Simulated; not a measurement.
# Cl6B2, B3LYP: a self-consistent calculation at fixed positions

Program: an electronic-structure code (development build), plane waves with its own PAW datasets. The cell matches entry 1511048 of the Crystallography Open Database, at 1.005 times its volume per atom.

## Input

Lengths are in Å, energies in eV and positions fractional. Keys for the starting density, mixing and convergence are left out.

```yaml
crystal:
  lattice:
    - [3.045287, 5.274586, 0.0]
    - [-3.045287, 5.274586, 0.0]
    - [0.0, 0.0, 6.56139]
  atoms:
    - { symbol: Cl, position: [0.0455, 0.3308, 0.25] }
    - { symbol: Cl, position: [0.6692, 0.3763, 0.75] }
    - { symbol: Cl, position: [0.6237, 0.0455, 0.25] }
    - { symbol: Cl, position: [0.9545, 0.6692, 0.75] }
    - { symbol: Cl, position: [0.3308, 0.6237, 0.25] }
    - { symbol: Cl, position: [0.3763, 0.9545, 0.75] }
    - { symbol: B, position: [0.3333, 0.3334, 0.25] }
    - { symbol: B, position: [0.6666, 0.6667, 0.75] }
kpoints:
  mp_grid: { grid: [2, 2, 2], shift: [0, 0, 0] }
magnetization:
  spin_polarized: false
scf:
  occupations: { method: fermi_dirac }
hamiltonian:
  pseudopotentials: { kind: paw }
  xc: b3lyp
basis:
  ecutwfc: 420
```

## Result

The hybrid ran on the mesh above. Its free energy and density were then corrected to a 4×4×3 mesh, by adding the change that a BLYP run showed between the two meshes.

- Free energy: -6830.9344 eV per cell, -853.8668 eV per atom (its zero depends on the PAW datasets)
- Valence electrons: 48
- k-points at the start of the run: 8
- Spin: not polarised

Electrons near each atom are the smooth valence density's integral over a sphere (radii in Å: Cl 1.28, B 1.15). The spheres may overlap, only waves up to 11 Å⁻¹ are summed, and the values aren't ionic charges.

| Atom | Electrons |
|---|---|
| Cl 1 | 6.34 |
| Cl 2 | 6.34 |
| Cl 3 | 6.34 |
| Cl 4 | 6.34 |
| Cl 5 | 6.34 |
| Cl 6 | 6.34 |
| B 7 | 3.39 |
| B 8 | 3.39 |

Long-wave Fourier components of the smooth valence density, as its integral over the cell times exp(-iG·r), in electrons:

| h k l | d, Å | Re | Im |
|---|---|---|---|
| 0 1 0 | 5.275 | -4.76 | 0.00 |
| 1 0 0 | 5.275 | -4.76 | 0.00 |
| 1 1 0 | 5.275 | -4.76 | 0.00 |
| 0 1 1 | 4.111 | -7.46 | 0.00 |
| 0 1 -1 | 4.111 | 7.46 | 0.00 |
| 1 0 1 | 4.111 | -7.46 | 0.00 |
| 1 0 -1 | 4.111 | 7.46 | 0.00 |
| 1 1 1 | 4.111 | 7.46 | 0.00 |
| 1 1 -1 | 4.111 | -7.46 | 0.00 |
| 0 0 2 | 3.281 | -26.2 | 0.00 |
| 1 -1 0 | 3.045 | -7.37 | 0.00 |
| 1 2 0 | 3.045 | -7.37 | 0.00 |
| 2 1 0 | 3.045 | -7.37 | 0.00 |
| 0 1 2 | 2.786 | 2.70 | 0.00 |

This state isn't known to be the ground state.
